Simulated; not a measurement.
# Cl8KRu4, r2SCAN: a self-consistent calculation at fixed positions

Program: an electronic-structure code (development build), plane waves with its own PAW datasets. The cell is a slab in vacuum. It was generated, and needn't be a real material.

## Input

Lengths are in Å, energies in eV and positions fractional. Keys for the starting density, mixing and convergence are left out.

```yaml
crystal:
  lattice:
    - [3.98383, 0.0, 0.0]
    - [1.843605, 8.878705, 0.0]
    - [0.0, 0.0, 24.49922303]
  atoms:
    - { symbol: Cl, position: [0.673308, 0.422121, 0.61145198] }
    - { symbol: Cl, position: [0.305008, 0.299797, 0.50442563] }
    - { symbol: Cl, position: [0.594492, 0.640551, 0.46861751] }
    - { symbol: Cl, position: [0.056407, 0.718635, 0.5793469] }
    - { symbol: K, position: [0.42865, 0.001918, 0.3641602] }
    - { symbol: Ru, position: [0.845098, 0.211671, 0.54791339] }
    - { symbol: Ru, position: [0.209128, 0.487816, 0.42801794] }
    - { symbol: Ru, position: [0.495956, 0.846923, 0.53500231] }
    - { symbol: Ru, position: [0.152589, 0.546851, 0.65305022] }
    - { symbol: Cl, position: [0.970117, 0.928821, 0.48857644] }
    - { symbol: Cl, position: [0.109415, 0.663305, 0.34694978] }
    - { symbol: Cl, position: [0.414547, 0.077001, 0.59271388] }
    - { symbol: Cl, position: [0.735557, 0.348842, 0.37699167] }
kpoints:
  mp_grid: { grid: [5, 2, 1], shift: [0.5, 0.0, 0.0] }
magnetization:
  spin_polarized: false
scf:
  occupations: { method: fermi_dirac, width: 0.0121 }
  lower_state_search: "off"
hamiltonian:
  pseudopotentials: { kind: paw }
  xc: r2scan
efield:
  axis: 3
  dipole_correction: true
basis:
  ecutwfc: 500
```

## Result

- Free energy: -33776.4069 eV per cell, -2598.1851 eV per atom (its zero depends on the PAW datasets)
- Energy extrapolated to zero smearing: -33776.4007 eV per cell
- Valence electrons: 129
- k-points at the start of the run: 6
- Spin: not polarised

Electrons near each atom are the smooth valence density's integral over a sphere (radii in Å: Cl 1.28, K 1.40, Ru 1.40). The spheres may overlap, only waves up to 11 Å⁻¹ are summed, and the values aren't ionic charges.

| Atom | Electrons |
|---|---|
| Cl 1 | 6.25 |
| Cl 2 | 6.33 |
| Cl 3 | 6.24 |
| Cl 4 | 6.28 |
| K 5 | 7.76 |
| Ru 6 | 14.87 |
| Ru 7 | 14.67 |
| Ru 8 | 14.96 |
| Ru 9 | 14.80 |
| Cl 10 | 6.29 |
| Cl 11 | 6.17 |
| Cl 12 | 6.23 |
| Cl 13 | 6.16 |

Long-wave Fourier components of the smooth valence density, as its integral over the cell times exp(-iG·r), in electrons:

| h k l | d, Å | Re | Im |
|---|---|---|---|
| 0 0 1 | 24.499 | -107 | 6.92 |
| 0 0 2 | 12.250 | 54.6 | -11.4 |
| 0 1 0 | 8.879 | -17.9 | 3.19 |
| 0 1 1 | 8.347 | 10.5 | -4.63 |
| 0 1 -1 | 8.347 | 9.63 | 2.20 |
| 0 0 3 | 8.166 | -6.35 | 13.0 |
| 0 1 2 | 7.189 | 5.81 | -4.36 |
| 0 1 -2 | 7.189 | 7.90 | 0.09 |
| 0 0 4 | 6.125 | -14.2 | -13.3 |
| 0 1 3 | 6.011 | -17.3 | 19.1 |
| 0 1 -3 | 6.011 | -21.5 | -14.8 |
| 0 1 4 | 5.042 | 15.8 | -28.6 |
| 0 1 -4 | 5.042 | 23.2 | 33.7 |
| 0 0 5 | 4.900 | 8.11 | 13.7 |

This state isn't known to be the ground state.
